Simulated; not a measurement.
# Ba2BiIO6, a composed functional: a self-consistent calculation at fixed positions

Program: an electronic-structure code (development build), plane waves with its own PAW datasets. The cell is a known structure type with other elements put in, at an estimated volume. It was generated, and needn't be a real material.

## Input

Lengths are in Å, energies in eV and positions fractional. Keys for the starting density, mixing and convergence are left out.

```yaml
crystal:
  lattice:
    - [0.0, 4.354514, 4.354514]
    - [4.354514, 0.0, 4.354514]
    - [4.354514, 4.354514, 0.0]
  atoms:
    - { symbol: Ba, position: [0.25, 0.25, 0.25] }
    - { symbol: Ba, position: [0.75, 0.75, 0.75] }
    - { symbol: Bi, position: [0.0, 0.0, 0.0] }
    - { symbol: I, position: [0.5, 0.5, 0.5] }
    - { symbol: O, position: [0.754, 0.246, 0.246] }
    - { symbol: O, position: [0.246, 0.754, 0.246] }
    - { symbol: O, position: [0.246, 0.754, 0.754] }
    - { symbol: O, position: [0.754, 0.246, 0.754] }
    - { symbol: O, position: [0.246, 0.246, 0.754] }
    - { symbol: O, position: [0.754, 0.754, 0.246] }
kpoints:
  mp_grid: { grid: [4, 4, 4], shift: [0.0, 0.0, 0.0] }
magnetization:
  spin_polarized: false
scf:
  occupations: { method: fermi_dirac }
  lower_state_search: "off"
hamiltonian:
  pseudopotentials: { kind: paw }
  xc: { exchange: r2scan, correlation: pbe }
basis:
  ecutwfc: 500
```

## Result

- Free energy: -35276.6666 eV per cell, -3527.6667 eV per atom (its zero depends on the PAW datasets)
- Energy extrapolated to zero smearing: -35276.6538 eV per cell
- Valence electrons: 88
- k-points at the start of the run: 8
- Spin: not polarised

Electrons near each atom are the smooth valence density's integral over a sphere (radii in Å: Ba 1.40, Bi 1.40, I 1.40, O 0.95). The spheres may overlap, only waves up to 11 Å⁻¹ are summed, and the values aren't ionic charges.

| Atom | Electrons |
|---|---|
| Ba 1 | 7.30 |
| Ba 2 | 7.30 |
| Bi 3 | 13.07 |
| I 4 | 14.92 |
| O 5 | 5.67 |
| O 6 | 5.67 |
| O 7 | 5.67 |
| O 8 | 5.67 |
| O 9 | 5.67 |
| O 10 | 5.67 |

Long-wave Fourier components of the smooth valence density, as its integral over the cell times exp(-iG·r), in electrons:

| h k l | d, Å | Re | Im |
|---|---|---|---|
| 0 0 1 | 5.028 | -1.22 | 0.00 |
| 0 1 0 | 5.028 | -1.22 | 0.00 |
| 1 0 0 | 5.028 | -1.22 | 0.00 |
| 1 1 1 | 5.028 | -1.22 | 0.00 |
| 0 1 1 | 4.354 | 22.6 | 0.00 |
| 1 0 1 | 4.354 | 22.6 | 0.00 |
| 1 1 0 | 4.354 | 22.6 | 0.00 |
| 0 1 -1 | 3.079 | 16.0 | 0.00 |
| 1 0 -1 | 3.079 | 16.0 | 0.00 |
| 1 1 2 | 3.079 | 16.0 | 0.00 |
| 1 -1 0 | 3.079 | 16.0 | 0.00 |
| 1 2 1 | 3.079 | 16.0 | 0.00 |
| 2 1 1 | 3.079 | 16.0 | 0.00 |
| 0 1 2 | 2.626 | -2.24 | 0.00 |

This state isn't known to be the ground state.
